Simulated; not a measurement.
# Sb4Pd2Nd2, PBE: a self-consistent calculation at fixed positions

Program: an electronic-structure code (development build), plane waves with its own PAW datasets. The cell is strained, with displaced atoms. It was generated, and needn't be a real material.

## Input

Lengths are in Å, energies in eV and positions fractional. Keys for the starting density, mixing and convergence are left out.

```yaml
crystal:
  lattice:
    - [4.424475, 0.015147, 0.059834]
    - [0.015147, 4.353964, 0.003374]
    - [0.130762, 0.007374, 9.314222]
  atoms:
    - { symbol: Sb, position: [0.804058, 0.224827, 0.505024] }
    - { symbol: Sb, position: [0.215422, 0.74399, 0.48973] }
    - { symbol: Pd, position: [0.784104, 0.235574, 0.01486] }
    - { symbol: Pd, position: [0.204292, 0.678734, 0.999636] }
    - { symbol: Nd, position: [0.220438, 0.256397, 0.211169] }
    - { symbol: Nd, position: [0.748358, 0.733714, 0.767089] }
    - { symbol: Sb, position: [0.192745, 0.241477, 0.651225] }
    - { symbol: Sb, position: [0.749835, 0.714592, 0.342161] }
kpoints:
  mp_grid: { grid: [4, 4, 2], shift: [0.5, 0.5, 0.0] }
magnetization:
  spin_polarized: false
scf:
  occupations: { method: fermi_dirac }
  lower_state_search: "off"
hamiltonian:
  pseudopotentials: { kind: paw }
  xc: pbe
basis:
  ecutwfc: 420
```

## Result

- Free energy: -54535.4507 eV per cell, -6816.9313 eV per atom (its zero depends on the PAW datasets)
- Energy extrapolated to zero smearing: -54534.8515 eV per cell
- Valence electrons: 124
- k-points at the start of the run: 16
- Spin: not polarised

Electrons near each atom are the smooth valence density's integral over a sphere (radii in Å: Sb 1.40, Pd 1.40, Nd 1.40). The spheres may overlap, only waves up to 11 Å⁻¹ are summed, and the values aren't ionic charges.

| Atom | Electrons |
|---|---|
| Sb 1 | 13.88 |
| Sb 2 | 13.69 |
| Pd 3 | 17.20 |
| Pd 4 | 17.20 |
| Nd 5 | 11.70 |
| Nd 6 | 11.61 |
| Sb 7 | 13.76 |
| Sb 8 | 13.52 |

Long-wave Fourier components of the smooth valence density, as its integral over the cell times exp(-iG·r), in electrons:

| h k l | d, Å | Re | Im |
|---|---|---|---|
| 0 0 1 | 9.312 | -5.08 | -2.05 |
| 0 0 2 | 4.656 | 26.1 | -4.86 |
| 1 0 0 | 4.423 | 19.3 | 0.77 |
| 0 1 0 | 4.354 | -6.89 | -1.57 |
| 1 0 1 | 4.039 | -0.40 | 0.51 |
| 1 0 -1 | 3.953 | -1.40 | -1.80 |
| 0 1 1 | 3.946 | -5.08 | -0.16 |
| 0 1 -1 | 3.942 | -5.48 | -3.91 |
| 1 0 2 | 3.252 | -8.68 | -6.14 |
| 0 1 2 | 3.182 | -27.3 | -4.86 |
| 0 1 -2 | 3.178 | 24.4 | 0.61 |
| 1 0 -2 | 3.163 | 26.1 | 2.23 |
| 1 1 0 | 3.114 | 7.67 | -0.28 |
| 0 0 3 | 3.104 | 16.6 | -4.41 |

This state isn't known to be the ground state.
